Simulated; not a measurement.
# Br6LiK2, r2SCAN: a self-consistent calculation at fixed positions

Program: an electronic-structure code (development build), plane waves with its own PAW datasets. The cell is a known structure type with other elements put in, at an estimated volume. It was generated, and needn't be a real material.

## Input

Lengths are in Å, energies in eV and positions fractional. Keys for the starting density, mixing and convergence are left out.

```yaml
crystal:
  lattice:
    - [0.0, 5.229025, 5.229025]
    - [5.229025, 0.0, 5.229025]
    - [5.229025, 5.229025, 0.0]
  atoms:
    - { symbol: Br, position: [0.7518, 0.2482, 0.2482] }
    - { symbol: Br, position: [0.2482, 0.7518, 0.2482] }
    - { symbol: Br, position: [0.2482, 0.7518, 0.7518] }
    - { symbol: Br, position: [0.7518, 0.2482, 0.7518] }
    - { symbol: Br, position: [0.2482, 0.2482, 0.7518] }
    - { symbol: Br, position: [0.7518, 0.7518, 0.2482] }
    - { symbol: Li, position: [0.0, 0.0, 0.0] }
    - { symbol: K, position: [0.25, 0.25, 0.25] }
    - { symbol: K, position: [0.75, 0.75, 0.75] }
kpoints:
  mp_grid: { grid: [3, 3, 3], shift: [0.0, 0.0, 0.0] }
magnetization:
  spin_polarized: false
scf:
  occupations: { method: fermi_dirac }
  lower_state_search: "off"
hamiltonian:
  pseudopotentials: { kind: paw }
  xc: r2scan
basis:
  ecutwfc: 500
```

## Result

- Free energy: -20056.3107 eV per cell, -2228.4790 eV per atom (its zero depends on the PAW datasets)
- Energy extrapolated to zero smearing: -20056.0799 eV per cell
- Valence electrons: 63
- k-points at the start of the run: 4
- Spin: not polarised

Electrons near each atom are the smooth valence density's integral over a sphere (radii in Å: Br 1.40, Li 1.40, K 1.40). The spheres may overlap, only waves up to 11 Å⁻¹ are summed, and the values aren't ionic charges.

| Atom | Electrons |
|---|---|
| Br 1 | 5.93 |
| Br 2 | 5.93 |
| Br 3 | 5.93 |
| Br 4 | 5.93 |
| Br 5 | 5.93 |
| Br 6 | 5.93 |
| Li 7 | 2.81 |
| K 8 | 7.78 |
| K 9 | 7.78 |

Long-wave Fourier components of the smooth valence density, as its integral over the cell times exp(-iG·r), in electrons:

| h k l | d, Å | Re | Im |
|---|---|---|---|
| 0 0 1 | 6.038 | 2.85 | 0.00 |
| 0 1 0 | 6.038 | 2.85 | 0.00 |
| 1 0 0 | 6.038 | 2.85 | 0.00 |
| 1 1 1 | 6.038 | 2.85 | 0.00 |
| 0 1 1 | 5.229 | -1.11 | 0.00 |
| 1 0 1 | 5.229 | -1.11 | 0.00 |
| 1 1 0 | 5.229 | -1.11 | 0.00 |
| 0 1 -1 | 3.697 | 5.96 | 0.00 |
| 1 0 -1 | 3.697 | 5.96 | 0.00 |
| 1 1 2 | 3.697 | 5.96 | 0.00 |
| 1 2 1 | 3.697 | 5.96 | 0.00 |
| 1 -1 0 | 3.697 | 5.96 | 0.00 |
| 2 1 1 | 3.697 | 5.96 | 0.00 |
| 0 1 2 | 3.153 | 1.78 | 0.00 |

This state isn't known to be the ground state.
